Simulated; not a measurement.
# Ru4La2, r2SCAN: a self-consistent calculation at fixed positions

Program: an electronic-structure code (development build), plane waves with its own PAW datasets. The cell matches entry 1523459 of the Crystallography Open Database, at 1.017 times its volume per atom.

## Input

Lengths are in Å, energies in eV and positions fractional. Keys for the starting density, mixing and convergence are left out.

```yaml
crystal:
  lattice:
    - [0.0, 3.876495, 3.876495]
    - [3.876495, 0.0, 3.876495]
    - [3.876495, 3.876495, 0.0]
  atoms:
    - { symbol: Ru, position: [0.625, 0.625, 0.625] }
    - { symbol: Ru, position: [0.125, 0.625, 0.625] }
    - { symbol: Ru, position: [0.625, 0.625, 0.125] }
    - { symbol: Ru, position: [0.625, 0.125, 0.625] }
    - { symbol: La, position: [0.0, 0.0, 0.0] }
    - { symbol: La, position: [0.25, 0.25, 0.25] }
kpoints:
  mp_grid: { grid: [4, 4, 4], shift: [0.0, 0.0, 0.0] }
magnetization:
  spin_polarized: false
scf:
  occupations: { method: fermi_dirac }
  lower_state_search: "off"
hamiltonian:
  pseudopotentials: { kind: paw }
  xc: r2scan
basis:
  ecutwfc: 500
```

## Result

- Free energy: -36092.7644 eV per cell, -6015.4607 eV per atom (its zero depends on the PAW datasets)
- Energy extrapolated to zero smearing: -36092.6204 eV per cell
- Valence electrons: 86
- k-points at the start of the run: 8
- Spin: not polarised

Electrons near each atom are the smooth valence density's integral over a sphere (radii in Å: Ru 1.40, La 1.40). The spheres may overlap, only waves up to 11 Å⁻¹ are summed, and the values aren't ionic charges.

| Atom | Electrons |
|---|---|
| Ru 1 | 15.16 |
| Ru 2 | 15.16 |
| Ru 3 | 15.16 |
| Ru 4 | 15.16 |
| La 5 | 8.35 |
| La 6 | 8.35 |

Long-wave Fourier components of the smooth valence density, as its integral over the cell times exp(-iG·r), in electrons:

| h k l | d, Å | Re | Im |
|---|---|---|---|
| 0 1 0 | 4.476 | -11.1 | 11.1 |
| 1 0 0 | 4.476 | -11.1 | 11.1 |
| 0 0 1 | 4.476 | -11.1 | 11.1 |
| 1 1 1 | 4.476 | -11.1 | -11.1 |
| 1 -1 0 | 2.741 | 6.55 | 0.00 |
| 1 2 1 | 2.741 | 6.55 | 0.00 |
| 2 1 1 | 2.741 | 6.55 | 0.00 |
| 0 1 -1 | 2.741 | 6.55 | 0.00 |
| 1 0 -1 | 2.741 | 6.55 | 0.00 |
| 1 1 2 | 2.741 | 6.55 | 0.00 |
| 0 2 1 | 2.338 | 12.7 | 12.7 |
| 1 1 -1 | 2.338 | 12.7 | -12.7 |
| 1 2 0 | 2.338 | 12.7 | 12.7 |
| 1 -1 1 | 2.338 | 12.7 | -12.7 |

This state isn't known to be the ground state.
